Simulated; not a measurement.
# Cl8Na4Mn2, PBE: a self-consistent calculation at fixed positions

Program: an electronic-structure code (development build), plane waves with its own PAW datasets. The cell is a slab in vacuum. It was generated, and needn't be a real material.

## Input

Lengths are in Å, energies in eV and positions fractional. Keys for the starting density, mixing and convergence are left out.

```yaml
crystal:
  lattice:
    - [3.877458, 0.0, 0.0]
    - [0.21042, 12.010815, 0.0]
    - [0.0, 0.0, 23.40942523]
  atoms:
    - { symbol: Cl, position: [0.998181, 0.80117, 0.39847726] }
    - { symbol: Cl, position: [0.957332, 0.192735, 0.62202355] }
    - { symbol: Cl, position: [0.994663, 0.695208, 0.54989561] }
    - { symbol: Cl, position: [0.99485, 0.305437, 0.47892223] }
    - { symbol: Na, position: [0.481833, 0.816748, 0.48778667] }
    - { symbol: Na, position: [0.490624, 0.181126, 0.53678432] }
    - { symbol: Na, position: [0.493349, 0.68374, 0.63689839] }
    - { symbol: Na, position: [0.492132, 0.313258, 0.38576908] }
    - { symbol: Mn, position: [0.993309, 0.996514, 0.36310161] }
    - { symbol: Mn, position: [0.986066, 0.501228, 0.51242795] }
    - { symbol: Cl, position: [0.499395, 0.045667, 0.43752559] }
    - { symbol: Cl, position: [0.47624, 0.953245, 0.58855204] }
    - { symbol: Cl, position: [0.482309, 0.456354, 0.58669144] }
    - { symbol: Cl, position: [0.49087, 0.54719, 0.4425606] }
kpoints:
  mp_grid: { grid: [5, 2, 1], shift: [0.0, 0.0, 0.0] }
magnetization:
  spin_polarized: false
scf:
  occupations: { method: gaussian, width: 0.0333 }
  lower_state_search: "off"
hamiltonian:
  pseudopotentials: { kind: paw }
  xc: pbe
efield:
  axis: 3
  dipole_correction: true
  amplitude: 0.207
basis:
  ecutwfc: 420
```

## Result

- Free energy: -22386.9512 eV per cell, -1599.0679 eV per atom (its zero depends on the PAW datasets)
- Energy extrapolated to zero smearing: -22386.9325 eV per cell
- Valence electrons: 122
- k-points at the start of the run: 6
- Spin: not polarised

Electrons near each atom are the smooth valence density's integral over a sphere (radii in Å: Cl 1.28, Na 1.40, Mn 1.40). The spheres may overlap, only waves up to 11 Å⁻¹ are summed, and the values aren't ionic charges.

| Atom | Electrons |
|---|---|
| Cl 1 | 6.16 |
| Cl 2 | 6.06 |
| Cl 3 | 6.22 |
| Cl 4 | 6.21 |
| Na 5 | 8.22 |
| Na 6 | 8.25 |
| Na 7 | 8.13 |
| Na 8 | 8.13 |
| Mn 9 | 13.80 |
| Mn 10 | 13.93 |
| Cl 11 | 6.13 |
| Cl 12 | 6.08 |
| Cl 13 | 6.11 |
| Cl 14 | 6.15 |

Long-wave Fourier components of the smooth valence density, as its integral over the cell times exp(-iG·r), in electrons:

| h k l | d, Å | Re | Im |
|---|---|---|---|
| 0 0 1 | 23.409 | -103 | -3.78 |
| 0 1 0 | 12.011 | 0.53 | 0.57 |
| 0 0 2 | 11.705 | 58.6 | 4.16 |
| 0 1 1 | 10.686 | 0.84 | -12.2 |
| 0 1 -1 | 10.686 | 6.62 | 11.7 |
| 0 1 2 | 8.383 | -9.67 | 15.2 |
| 0 1 -2 | 8.383 | -16.6 | -16.1 |
| 0 0 3 | 7.803 | -12.4 | -0.46 |
| 0 1 3 | 6.543 | 19.4 | -8.72 |
| 0 1 -3 | 6.543 | 21.5 | 9.97 |
| 0 2 0 | 6.005 | 6.76 | -0.44 |
| 0 0 4 | 5.852 | -13.3 | -5.14 |
| 0 2 1 | 5.817 | 5.33 | -9.81 |
| 0 2 -1 | 5.817 | -16.6 | 9.29 |

This state isn't known to be the ground state.
